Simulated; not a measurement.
# Si8Lu4Pt8, r2SCAN: a self-consistent calculation at fixed positions

Program: an electronic-structure code (development build), plane waves with its own PAW datasets. The cell is disordered. It was generated, and needn't be a real material.

## Input

Lengths are in Å, energies in eV and positions fractional. Keys for the starting density, mixing and convergence are left out.

```yaml
crystal:
  lattice:
    - [7.200887, 0.699638, 1.074697]
    - [-0.641623, 6.570892, -0.437484]
    - [-1.578166, -0.366437, 7.070127]
  atoms:
    - { symbol: Si, position: [0.443061, 0.184, 0.42837] }
    - { symbol: Si, position: [0.774767, 0.821961, 0.503461] }
    - { symbol: Si, position: [0.164402, 0.024731, 0.417282] }
    - { symbol: Si, position: [0.6633, 0.161913, 0.665043] }
    - { symbol: Si, position: [0.665655, 0.421802, 0.415872] }
    - { symbol: Si, position: [0.670212, 0.963957, 0.002091] }
    - { symbol: Si, position: [0.949925, 0.994259, 0.89724] }
    - { symbol: Si, position: [0.74046, 0.722195, 0.19577] }
    - { symbol: Lu, position: [0.119842, 0.275987, 0.721191] }
    - { symbol: Lu, position: [0.019466, 0.530434, 0.381755] }
    - { symbol: Lu, position: [0.797765, 0.357618, 0.997184] }
    - { symbol: Lu, position: [0.417281, 0.73612, 0.376592] }
    - { symbol: Pt, position: [0.428806, 0.203038, 0.967594] }
    - { symbol: Pt, position: [0.22168, 0.950894, 0.097131] }
    - { symbol: Pt, position: [0.861276, 0.101492, 0.293949] }
    - { symbol: Pt, position: [0.135074, 0.577969, 0.029446] }
    - { symbol: Pt, position: [0.472016, 0.589356, 0.009321] }
    - { symbol: Pt, position: [0.591737, 0.605817, 0.701404] }
    - { symbol: Pt, position: [0.26972, 0.750528, 0.736007] }
    - { symbol: Pt, position: [0.93148, 0.655126, 0.750464] }
kpoints:
  mp_grid: { grid: [3, 3, 3], shift: [0.5, 0.0, 0.0] }
magnetization:
  spin_polarized: false
scf:
  occupations: { method: fermi_dirac }
  lower_state_search: "off"
hamiltonian:
  pseudopotentials: { kind: paw }
  xc: r2scan
basis:
  ecutwfc: 500
```

## Result

- Free energy: -164385.2407 eV per cell, -8219.2620 eV per atom (its zero depends on the PAW datasets)
- Energy extrapolated to zero smearing: -164385.0940 eV per cell
- Valence electrons: 276
- k-points at the start of the run: 14
- Spin: not polarised

Electrons near each atom are the smooth valence density's integral over a sphere (radii in Å: Si 1.40, Lu 1.40, Pt 1.40). The spheres may overlap, only waves up to 11 Å⁻¹ are summed, and the values aren't ionic charges.

| Atom | Electrons |
|---|---|
| Si 1 | 3.56 |
| Si 2 | 3.80 |
| Si 3 | 3.74 |
| Si 4 | 3.36 |
| Si 5 | 3.69 |
| Si 6 | 3.79 |
| Si 7 | 3.79 |
| Si 8 | 3.94 |
| Lu 9 | 22.99 |
| Lu 10 | 23.07 |
| Lu 11 | 23.18 |
| Lu 12 | 23.16 |
| Pt 13 | 17.15 |
| Pt 14 | 17.26 |
| Pt 15 | 17.16 |
| Pt 16 | 17.34 |
| Pt 17 | 17.40 |
| Pt 18 | 17.38 |
| Pt 19 | 17.09 |
| Pt 20 | 17.49 |

Long-wave Fourier components of the smooth valence density, as its integral over the cell times exp(-iG·r), in electrons:

| h k l | d, Å | Re | Im |
|---|---|---|---|
| 1 0 0 | 7.292 | 16.2 | -22.5 |
| 0 0 1 | 7.200 | 30.2 | 10.9 |
| 0 1 0 | 6.587 | -48.7 | 21.4 |
| 1 0 -1 | 5.333 | -17.4 | -3.86 |
| 0 1 -1 | 5.106 | -7.78 | -3.76 |
| 1 0 1 | 4.937 | -3.33 | -1.69 |
| 1 -1 0 | 4.931 | -36.5 | 13.3 |
| 1 1 0 | 4.846 | 13.9 | -35.6 |
| 0 1 1 | 4.646 | -0.14 | -44.3 |
| 1 1 -1 | 4.266 | 14.7 | 25.2 |
| 1 -1 1 | 4.104 | 7.17 | -3.86 |
| 1 -1 -1 | 4.033 | -17.6 | -56.3 |
| 1 1 1 | 3.813 | 23.5 | -14.5 |
| 2 0 0 | 3.646 | 15.0 | 11.1 |

This state isn't known to be the ground state.
